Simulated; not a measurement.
# AuBi, a composed functional: a self-consistent calculation at fixed positions

Program: an electronic-structure code (development build), plane waves with its own PAW datasets. The cell is a known structure type with other elements put in, then strained and with its atoms displaced. It was generated, and needn't be a real material.

## Input

Lengths are in Å, energies in eV and positions fractional. Keys for the starting density, mixing and convergence are left out.

```yaml
crystal:
  lattice:
    - [3.648986, 0.02869, -0.015714]
    - [0.02869, 3.545252, -0.019342]
    - [-0.015714, -0.019342, 3.361738]
  atoms:
    - { symbol: Au, position: [0.188207, 0.933587, 0.958689] }
    - { symbol: Bi, position: [0.491803, 0.454532, 0.469337] }
kpoints:
  mp_grid: { grid: [3, 3, 3], shift: [0, 0, 0] }
magnetization:
  spin_polarized: false
scf:
  occupations: { method: gaussian, width: 0.193 }
hamiltonian:
  pseudopotentials: { kind: paw }
  xc: { preset: r2scan0, exx: 0.097 }
basis:
  ecutwfc: 500
```

## Result

The hybrid ran on the mesh above. Its free energy and density were then corrected to a 5×5×5 mesh, by adding the change that an r2SCAN run showed between the two meshes.

- Free energy: -25571.2022 eV per cell, -12785.6011 eV per atom (its zero depends on the PAW datasets)
- Valence electrons: 34
- k-points at the start of the run: 14
- Spin: not polarised

Electrons near each atom are the smooth valence density's integral over a sphere (radii in Å: Au 1.40, Bi 1.40). The spheres may overlap, only waves up to 11 Å⁻¹ are summed, and the values aren't ionic charges.

| Atom | Electrons |
|---|---|
| Au 1 | 18.10 |
| Bi 2 | 13.02 |

Long-wave Fourier components of the smooth valence density, as its integral over the cell times exp(-iG·r), in electrons:

| h k l | d, Å | Re | Im |
|---|---|---|---|
| 1 0 0 | 3.648 | -4.32 | -13.1 |
| 0 1 0 | 3.545 | 3.33 | 2.80 |
| 0 0 1 | 3.361 | 3.78 | 1.62 |
| 1 1 0 | 2.563 | 13.3 | -4.83 |
| 1 -1 0 | 2.522 | 5.84 | -11.3 |
| 1 0 -1 | 2.483 | 7.35 | -10.5 |
| 1 0 1 | 2.461 | 11.7 | -6.17 |
| 0 1 -1 | 2.453 | 15.5 | 2.08 |
| 0 1 1 | 2.426 | 12.7 | 8.66 |
| 1 1 -1 | 2.052 | -0.78 | -6.93 |
| 1 1 1 | 2.024 | 2.38 | -5.75 |
| 1 -1 1 | 2.019 | -2.87 | -6.76 |
| 1 -1 -1 | 2.016 | -6.11 | -4.95 |
| 2 0 0 | 1.824 | -0.66 | -3.72 |

This state isn't known to be the ground state.
